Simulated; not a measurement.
# TeNi3O6, r2SCAN: a self-consistent calculation at fixed positions

Program: an electronic-structure code (development build), plane waves with its own PAW datasets. The cell matches entry 1538359 of the Crystallography Open Database, at 0.977 times its volume per atom.

## Input

Lengths are in Å, energies in eV and positions fractional. Keys for the starting density, mixing and convergence are left out.

```yaml
crystal:
  lattice:
    - [2.53175905, 1.46171255, 4.54952587]
    - [-2.53175905, 1.46171255, 4.54952587]
    - [0.0, -2.9234251, 4.54952587]
  atoms:
    - { symbol: Te, position: [0.148, 0.148, 0.148] }
    - { symbol: Ni, position: [0.648, 0.648, 0.648] }
    - { symbol: Ni, position: [0.352, 0.352, 0.352] }
    - { symbol: O, position: [0.444, 0.056, 0.75] }
    - { symbol: O, position: [0.75, 0.444, 0.056] }
    - { symbol: O, position: [0.056, 0.75, 0.444] }
    - { symbol: Ni, position: [0.852, 0.852, 0.852] }
    - { symbol: O, position: [0.556, 0.944, 0.25] }
    - { symbol: O, position: [0.25, 0.556, 0.944] }
    - { symbol: O, position: [0.944, 0.25, 0.556] }
kpoints:
  mp_grid: { grid: [4, 4, 4], shift: [0.0, 0.0, 0.0] }
magnetization:
  spin_polarized: false
scf:
  occupations: { method: fermi_dirac, width: 0.0775 }
  lower_state_search: "off"
hamiltonian:
  pseudopotentials: { kind: paw }
  xc: r2scan
basis:
  ecutwfc: 500
```

## Result

- Free energy: -27934.5685 eV per cell, -2793.4568 eV per atom (its zero depends on the PAW datasets)
- Energy extrapolated to zero smearing: -27934.4807 eV per cell
- Valence electrons: 106
- k-points at the start of the run: 14
- Spin: not polarised

Electrons near each atom are the smooth valence density's integral over a sphere (radii in Å: Te 1.40, Ni 1.38, O 0.95). The spheres may overlap, only waves up to 11 Å⁻¹ are summed, and the values aren't ionic charges.

| Atom | Electrons |
|---|---|
| Te 1 | 14.66 |
| Ni 2 | 17.90 |
| Ni 3 | 18.02 |
| O 4 | 5.75 |
| O 5 | 5.75 |
| O 6 | 5.75 |
| Ni 7 | 18.01 |
| O 8 | 5.71 |
| O 9 | 5.71 |
| O 10 | 5.71 |

Long-wave Fourier components of the smooth valence density, as its integral over the cell times exp(-iG·r), in electrons:

| h k l | d, Å | Re | Im |
|---|---|---|---|
| 1 1 1 | 4.550 | 3.39 | 1.33 |
| 0 0 1 | 4.175 | -2.29 | 3.04 |
| 0 1 0 | 4.175 | -2.29 | 3.04 |
| 1 0 0 | 4.175 | -2.29 | 3.04 |
| 0 1 1 | 3.689 | -18.6 | 3.89 |
| 1 1 0 | 3.689 | -18.6 | 3.89 |
| 1 0 1 | 3.689 | -18.6 | 3.89 |
| 1 1 2 | 2.693 | -36.5 | -2.45 |
| 1 2 1 | 2.693 | -36.5 | -2.45 |
| 2 1 1 | 2.693 | -36.5 | -2.45 |
| 0 1 -1 | 2.532 | 33.7 | -0.06 |
| 1 0 -1 | 2.532 | 33.7 | 0.06 |
| 1 -1 0 | 2.532 | 33.7 | -0.06 |
| 1 2 2 | 2.317 | 0.27 | -4.50 |

This state isn't known to be the ground state.
